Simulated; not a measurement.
# Cl6Ti2Rb2, r2SCAN: a self-consistent calculation at fixed positions

Program: an electronic-structure code (development build), plane waves with its own PAW datasets. The cell is a known structure type with other elements put in, at an estimated volume. It was generated, and needn't be a real material.

## Input

Lengths are in Å, energies in eV and positions fractional. Keys for the starting density, mixing and convergence are left out.

```yaml
crystal:
  lattice:
    - [3.629649, 6.286737, 0.0]
    - [-3.629649, 6.286737, 0.0]
    - [0.0, 0.0, 6.027607]
  atoms:
    - { symbol: Cl, position: [0.163, 0.163, 0.25] }
    - { symbol: Cl, position: [0.837, 0.326, 0.75] }
    - { symbol: Cl, position: [0.674, 0.163, 0.25] }
    - { symbol: Cl, position: [0.837, 0.837, 0.75] }
    - { symbol: Cl, position: [0.163, 0.674, 0.25] }
    - { symbol: Cl, position: [0.326, 0.837, 0.75] }
    - { symbol: Ti, position: [0.0, 0.0, 0.0] }
    - { symbol: Ti, position: [0.0, 0.0, 0.5] }
    - { symbol: Rb, position: [0.3333, 0.3334, 0.75] }
    - { symbol: Rb, position: [0.6666, 0.6667, 0.25] }
kpoints:
  mp_grid: { grid: [3, 3, 3], shift: [0.0, 0.0, 0.0] }
magnetization:
  spin_polarized: false
scf:
  occupations: { method: fermi_dirac }
  lower_state_search: "off"
hamiltonian:
  pseudopotentials: { kind: paw }
  xc: r2scan
basis:
  ecutwfc: 500
```

## Result

- Free energy: -18084.8758 eV per cell, -1808.4876 eV per atom (its zero depends on the PAW datasets)
- Energy extrapolated to zero smearing: -18084.6924 eV per cell
- Valence electrons: 84
- k-points at the start of the run: 8
- Spin: not polarised

Electrons near each atom are the smooth valence density's integral over a sphere (radii in Å: Cl 1.28, Ti 1.40, Rb 1.40). The spheres may overlap, only waves up to 11 Å⁻¹ are summed, and the values aren't ionic charges.

| Atom | Electrons |
|---|---|
| Cl 1 | 6.26 |
| Cl 2 | 6.26 |
| Cl 3 | 6.26 |
| Cl 4 | 6.26 |
| Cl 5 | 6.26 |
| Cl 6 | 6.26 |
| Ti 7 | 10.78 |
| Ti 8 | 10.78 |
| Rb 9 | 7.43 |
| Rb 10 | 7.43 |

Long-wave Fourier components of the smooth valence density, as its integral over the cell times exp(-iG·r), in electrons:

| h k l | d, Å | Re | Im |
|---|---|---|---|
| 1 1 0 | 6.287 | 20.6 | 0.00 |
| 0 1 0 | 6.287 | 20.6 | 0.00 |
| 1 0 0 | 6.287 | 20.6 | 0.00 |
| 1 1 1 | 4.351 | -1.84 | 0.00 |
| 1 1 -1 | 4.351 | 1.84 | 0.00 |
| 0 1 1 | 4.351 | 1.84 | 0.00 |
| 0 1 -1 | 4.351 | -1.84 | 0.00 |
| 1 0 1 | 4.351 | 1.84 | 0.00 |
| 1 0 -1 | 4.351 | -1.84 | 0.00 |
| 1 2 0 | 3.630 | 18.0 | 0.00 |
| 2 1 0 | 3.630 | 18.0 | 0.00 |
| 1 -1 0 | 3.630 | 18.0 | 0.01 |
| 2 2 0 | 3.143 | -0.44 | 0.00 |
| 0 2 0 | 3.143 | -0.43 | 0.00 |

This state isn't known to be the ground state.
